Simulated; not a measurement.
# Zn2CuAs2O8, PBE: a self-consistent calculation at fixed positions

Program: an electronic-structure code (development build), plane waves with its own PAW datasets. The cell is a slab in vacuum. It was generated, and needn't be a real material.

## Input

Lengths are in Å, energies in eV and positions fractional. Keys for the starting density, mixing and convergence are left out.

```yaml
crystal:
  lattice:
    - [6.7899, 0.0, 0.0]
    - [-1.993491, 5.070541, 0.0]
    - [0.0, 0.0, 12.326319]
  atoms:
    - { symbol: Zn, position: [0.170606, 0.508178, 0.263168] }
    - { symbol: Zn, position: [0.810527, 0.188469, 0.066049] }
    - { symbol: Cu, position: [0.47372, 0.154429, 0.353575] }
    - { symbol: As, position: [0.297204, 0.05106, 0.117179] }
    - { symbol: As, position: [0.676731, 0.654533, 0.212852] }
    - { symbol: O, position: [0.29507, 0.920001, 0.220663] }
    - { symbol: O, position: [0.681468, 0.794251, 0.095453] }
    - { symbol: O, position: [0.093201, 0.199999, 0.140755] }
    - { symbol: O, position: [0.851127, 0.442999, 0.215004] }
    - { symbol: O, position: [0.15354, 0.746253, 0.033871] }
    - { symbol: O, position: [0.809093, 0.930093, 0.300726] }
    - { symbol: O, position: [0.471919, 0.219397, 0.057876] }
    - { symbol: O, position: [0.464911, 0.496435, 0.274797] }
kpoints:
  mp_grid: { grid: [3, 4, 1], shift: [0.0, 0.0, 0.0] }
magnetization:
  spin_polarized: false
scf:
  occupations: { method: fermi_dirac }
  lower_state_search: "off"
hamiltonian:
  pseudopotentials: { kind: paw }
  xc: pbe
basis:
  ecutwfc: 420
```

## Result

- Free energy: -27498.4500 eV per cell, -2115.2654 eV per atom (its zero depends on the PAW datasets)
- Energy extrapolated to zero smearing: -27498.3226 eV per cell
- Valence electrons: 121
- k-points at the start of the run: 7
- Spin: not polarised

Electrons near each atom are the smooth valence density's integral over a sphere (radii in Å: Zn 1.40, Cu 1.40, As 1.40, O 0.95). The spheres may overlap, only waves up to 11 Å⁻¹ are summed, and the values aren't ionic charges.

| Atom | Electrons |
|---|---|
| Zn 1 | 11.02 |
| Zn 2 | 10.89 |
| Cu 3 | 18.02 |
| As 4 | 18.35 |
| As 5 | 16.58 |
| O 6 | 6.14 |
| O 7 | 5.80 |
| O 8 | 5.62 |
| O 9 | 5.55 |
| O 10 | 5.45 |
| O 11 | 5.54 |
| O 12 | 6.21 |
| O 13 | 5.92 |

Long-wave Fourier components of the smooth valence density, as its integral over the cell times exp(-iG·r), in electrons:

| h k l | d, Å | Re | Im |
|---|---|---|---|
| 0 0 1 | 12.326 | 32.2 | -89.3 |
| 1 0 0 | 6.319 | -19.6 | -3.56 |
| 0 0 2 | 6.163 | -28.5 | -24.5 |
| 1 0 1 | 5.623 | 6.61 | 15.7 |
| 1 0 -1 | 5.623 | 11.2 | -15.7 |
| 0 1 0 | 5.071 | 11.4 | -13.2 |
| 1 -1 0 | 4.933 | -2.27 | -17.3 |
| 0 1 1 | 4.689 | 1.42 | -1.68 |
| 0 1 -1 | 4.689 | 13.5 | 2.11 |
| 1 -1 1 | 4.580 | -11.5 | -3.77 |
| 1 -1 -1 | 4.580 | 9.42 | 3.35 |
| 1 0 2 | 4.412 | 6.25 | -12.9 |
| 1 0 -2 | 4.412 | 4.77 | 13.4 |
| 0 0 3 | 4.109 | 7.78 | -5.27 |

This state isn't known to be the ground state.
